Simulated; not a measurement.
# Re2Li4O6, PBE: a self-consistent calculation at fixed positions

Program: an electronic-structure code (development build), plane waves with its own PAW datasets. The cell is disordered. It was generated, and needn't be a real material.

## Input

Lengths are in Å, energies in eV and positions fractional. Keys for the starting density, mixing and convergence are left out.

```yaml
crystal:
  lattice:
    - [5.712044, 0.444983, -0.004844]
    - [0.435491, 4.314307, -0.358346]
    - [-0.307997, -0.69643, 4.577024]
  atoms:
    - { symbol: Re, position: [0.313241, 0.824544, 0.744764] }
    - { symbol: Re, position: [0.318535, 0.007004, 0.280713] }
    - { symbol: Li, position: [0.0294, 0.452854, 0.523108] }
    - { symbol: Li, position: [0.644066, 0.592025, 0.045973] }
    - { symbol: Li, position: [0.665473, 0.998589, 0.625771] }
    - { symbol: Li, position: [0.023657, 0.305272, 0.991524] }
    - { symbol: O, position: [0.89578, 0.792936, 0.301852] }
    - { symbol: O, position: [0.446873, 0.369216, 0.582936] }
    - { symbol: O, position: [0.965075, 0.887267, 0.75912] }
    - { symbol: O, position: [0.331951, 0.460611, 0.079215] }
    - { symbol: O, position: [0.702781, 0.394693, 0.51013] }
    - { symbol: O, position: [0.554204, 0.172879, 0.04295] }
kpoints:
  mp_grid: { grid: [3, 4, 4], shift: [0.0, 0.0, 0.5] }
magnetization:
  spin_polarized: false
scf:
  occupations: { method: fermi_dirac }
  lower_state_search: "off"
hamiltonian:
  pseudopotentials: { kind: paw }
  xc: pbe
basis:
  ecutwfc: 420
```

## Result

- Free energy: -25945.8244 eV per cell, -2162.1520 eV per atom (its zero depends on the PAW datasets)
- Energy extrapolated to zero smearing: -25945.7293 eV per cell
- Valence electrons: 78
- k-points at the start of the run: 24
- Spin: not polarised

Electrons near each atom are the smooth valence density's integral over a sphere (radii in Å: Re 1.40, Li 1.40, O 0.95). The spheres may overlap, only waves up to 11 Å⁻¹ are summed, and the values aren't ionic charges.

| Atom | Electrons |
|---|---|
| Re 1 | 14.16 |
| Re 2 | 13.99 |
| Li 3 | 3.82 |
| Li 4 | 3.67 |
| Li 5 | 4.58 |
| Li 6 | 3.48 |
| O 7 | 5.46 |
| O 8 | 5.76 |
| O 9 | 5.61 |
| O 10 | 5.59 |
| O 11 | 5.56 |
| O 12 | 5.58 |

Long-wave Fourier components of the smooth valence density, as the integral over the cell of the density times exp(-iG·r), in electrons:

| h k l | d, Å | Re | Im |
|---|---|---|---|
| 1 0 0 | 5.635 | -12.6 | -14.2 |
| 0 0 1 | 4.505 | -3.57 | 0.75 |
| 0 1 0 | 4.170 | 8.51 | 3.48 |
| 1 1 0 | 3.650 | 5.42 | 0.94 |
| 1 0 -1 | 3.587 | -1.92 | -5.20 |
| 0 1 -1 | 3.479 | 7.27 | 0.27 |
| 1 0 1 | 3.454 | -1.31 | -2.71 |
| 1 1 -1 | 3.208 | -0.66 | -10.4 |
| 1 -1 0 | 3.118 | -3.21 | -15.5 |
| 2 0 0 | 2.817 | -2.69 | 13.9 |
| 0 1 1 | 2.764 | -4.54 | -1.26 |
| 1 -1 1 | 2.763 | -4.68 | 2.35 |
| 1 1 1 | 2.569 | -2.21 | 13.6 |
| 2 1 0 | 2.535 | -11.9 | 0.91 |

This state isn't known to be the ground state.
